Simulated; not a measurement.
# O2Pb4Nb4Bi4, PBE: a self-consistent calculation at fixed positions

Program: an electronic-structure code (development build), plane waves with its own PAW datasets. The cell is a known structure type with other elements put in, then strained and with its atoms displaced. It was generated, and needn't be a real material.

## Input

Lengths are in Å, energies in eV and positions fractional. Keys for the starting density, mixing and convergence are left out.

```yaml
crystal:
  lattice:
    - [2.405141, 3.954959, -0.100052]
    - [-2.530227, 4.027178, -0.135168]
    - [0.146936, -0.568239, 19.881272]
  atoms:
    - { symbol: O, position: [0.335803, 0.356102, 0.759665] }
    - { symbol: O, position: [0.631885, 0.699236, 0.260817] }
    - { symbol: Pb, position: [0.988064, 0.001046, 0.006752] }
    - { symbol: Pb, position: [0.001951, 0.934379, 0.510296] }
    - { symbol: Nb, position: [0.347924, 0.352465, 0.649383] }
    - { symbol: Nb, position: [0.653456, 0.686891, 0.151378] }
    - { symbol: Nb, position: [0.290243, 0.353711, 0.85538] }
    - { symbol: Nb, position: [0.662175, 0.700766, 0.365074] }
    - { symbol: Bi, position: [0.355996, 0.341354, 0.395763] }
    - { symbol: Bi, position: [0.622327, 0.664312, 0.884288] }
    - { symbol: Bi, position: [0.325184, 0.316384, 0.108431] }
    - { symbol: Bi, position: [0.633957, 0.639095, 0.610219] }
    - { symbol: Pb, position: [0.041662, 0.971778, 0.257936] }
    - { symbol: Pb, position: [0.001185, 0.993907, 0.743757] }
kpoints:
  mp_grid: { grid: [4, 4, 1], shift: [0.0, 0.0, 0.5] }
magnetization:
  spin_polarized: false
scf:
  occupations: { method: fermi_dirac }
  lower_state_search: "off"
hamiltonian:
  pseudopotentials: { kind: paw }
  xc: pbe
basis:
  ecutwfc: 420
```

## Result

- Free energy: -116548.3846 eV per cell, -8324.8846 eV per atom (its zero depends on the PAW datasets)
- Energy extrapolated to zero smearing: -116548.1211 eV per cell
- Valence electrons: 180
- k-points at the start of the run: 10
- Spin: not polarised

Electrons near each atom are the smooth valence density's integral over a sphere (radii in Å: O 0.95, Pb 1.40, Nb 1.40, Bi 1.40). The spheres may overlap, only waves up to 11 Å⁻¹ are summed, and the values aren't ionic charges.

| Atom | Electrons |
|---|---|
| O 1 | 5.64 |
| O 2 | 5.60 |
| Pb 3 | 11.87 |
| Pb 4 | 11.90 |
| Nb 5 | 11.34 |
| Nb 6 | 11.17 |
| Nb 7 | 11.49 |
| Nb 8 | 11.29 |
| Bi 9 | 13.01 |
| Bi 10 | 13.04 |
| Bi 11 | 12.96 |
| Bi 12 | 13.06 |
| Pb 13 | 11.89 |
| Pb 14 | 11.90 |

Long-wave Fourier components of the smooth valence density, as its integral over the cell times exp(-iG·r), in electrons:

| h k l | d, Å | Re | Im |
|---|---|---|---|
| 0 0 1 | 19.855 | -2.56 | 1.67 |
| 0 0 2 | 9.927 | -12.9 | -0.28 |
| 0 0 3 | 6.618 | 0.26 | -2.23 |
| 0 0 4 | 4.964 | -24.7 | -3.49 |
| 0 1 0 | 4.252 | -5.82 | 8.07 |
| 0 1 -1 | 4.194 | -10.1 | 1.28 |
| 1 0 0 | 4.140 | -10.4 | -6.04 |
| 0 1 1 | 4.122 | 13.8 | -12.2 |
| 1 0 -1 | 4.068 | -7.21 | -3.12 |
| 1 0 1 | 4.038 | 11.5 | -1.93 |
| 1 1 0 | 3.985 | 1.14 | 2.95 |
| 0 0 5 | 3.971 | -0.03 | -3.69 |
| 0 1 -2 | 3.969 | 6.50 | 1.34 |
| 1 1 -1 | 3.951 | 5.86 | -10.3 |

This state isn't known to be the ground state.
